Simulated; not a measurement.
# Nb2Gd2Cu2Se6, LDA: a self-consistent calculation at fixed positions

Program: an electronic-structure code (development build), plane waves with its own PAW datasets. The cell is a known structure type with other elements put in, at an estimated volume. It was generated, and needn't be a real material.

## Input

Lengths are in Å, energies in eV and positions fractional. Keys for the starting density, mixing and convergence are left out.

```yaml
crystal:
  lattice:
    - [3.950987, 0.0, 0.0]
    - [1.975493, -6.560032, 0.0]
    - [0.0, 0.0, -10.075257]
  atoms:
    - { symbol: Nb, position: [0.74636, 0.50728, 0.75] }
    - { symbol: Nb, position: [0.25364, 0.49272, 0.25] }
    - { symbol: Gd, position: [0.0, 0.0, 0.0] }
    - { symbol: Gd, position: [0.0, 0.0, 0.5] }
    - { symbol: Cu, position: [0.46756, 0.06488, 0.75] }
    - { symbol: Cu, position: [0.53244, 0.93512, 0.25] }
    - { symbol: Se, position: [0.36362, 0.27276, 0.93771] }
    - { symbol: Se, position: [0.63638, 0.72724, 0.43771] }
    - { symbol: Se, position: [0.63638, 0.72724, 0.06229] }
    - { symbol: Se, position: [0.36362, 0.27276, 0.56229] }
    - { symbol: Se, position: [0.06933, 0.86134, 0.75] }
    - { symbol: Se, position: [0.93067, 0.13866, 0.25] }
kpoints:
  mp_grid: { grid: [5, 3, 2], shift: [0.0, 0.5, 0.0] }
magnetization:
  spin_polarized: false
scf:
  occupations: { method: fermi_dirac }
  lower_state_search: "off"
hamiltonian:
  pseudopotentials: { kind: paw }
  xc: lda
basis:
  ecutwfc: 420
```

## Result

- Free energy: -72541.9508 eV per cell, -6045.1626 eV per atom (its zero depends on the PAW datasets)
- Energy extrapolated to zero smearing: -72541.0591 eV per cell
- Valence electrons: 196
- k-points at the start of the run: 16
- Spin: not polarised

Electrons near each atom are the smooth valence density's integral over a sphere (radii in Å: Nb 1.40, Gd 1.40, Cu 1.40, Se 1.40). The spheres may overlap, only waves up to 11 Å⁻¹ are summed, and the values aren't ionic charges.

| Atom | Electrons |
|---|---|
| Nb 1 | 10.83 |
| Nb 2 | 10.83 |
| Gd 3 | 16.15 |
| Gd 4 | 16.15 |
| Cu 5 | 18.88 |
| Cu 6 | 18.88 |
| Se 7 | 15.11 |
| Se 8 | 15.11 |
| Se 9 | 15.11 |
| Se 10 | 15.11 |
| Se 11 | 15.28 |
| Se 12 | 15.28 |

Long-wave Fourier components of the smooth valence density, as its integral over the cell times exp(-iG·r), in electrons:

| h k l | d, Å | Re | Im |
|---|---|---|---|
| 0 1 0 | 6.560 | 52.6 | 0.00 |
| 0 1 1 | 5.497 | 12.6 | 0.00 |
| 0 1 -1 | 5.497 | -12.6 | 0.00 |
| 0 0 2 | 5.038 | -13.6 | 0.00 |
| 0 1 2 | 3.995 | -8.05 | 0.00 |
| 0 1 -2 | 3.995 | -8.05 | 0.00 |
| 1 1 0 | 3.783 | -16.4 | 0.00 |
| 1 0 0 | 3.783 | -16.4 | 0.00 |
| 1 0 1 | 3.542 | 14.6 | 0.00 |
| 1 0 -1 | 3.542 | -14.6 | 0.00 |
| 1 1 1 | 3.542 | -14.6 | 0.00 |
| 1 1 -1 | 3.542 | 14.6 | 0.00 |
| 0 2 0 | 3.280 | 10.0 | 0.00 |
| 0 2 1 | 3.119 | -4.02 | 0.00 |

This state isn't known to be the ground state.
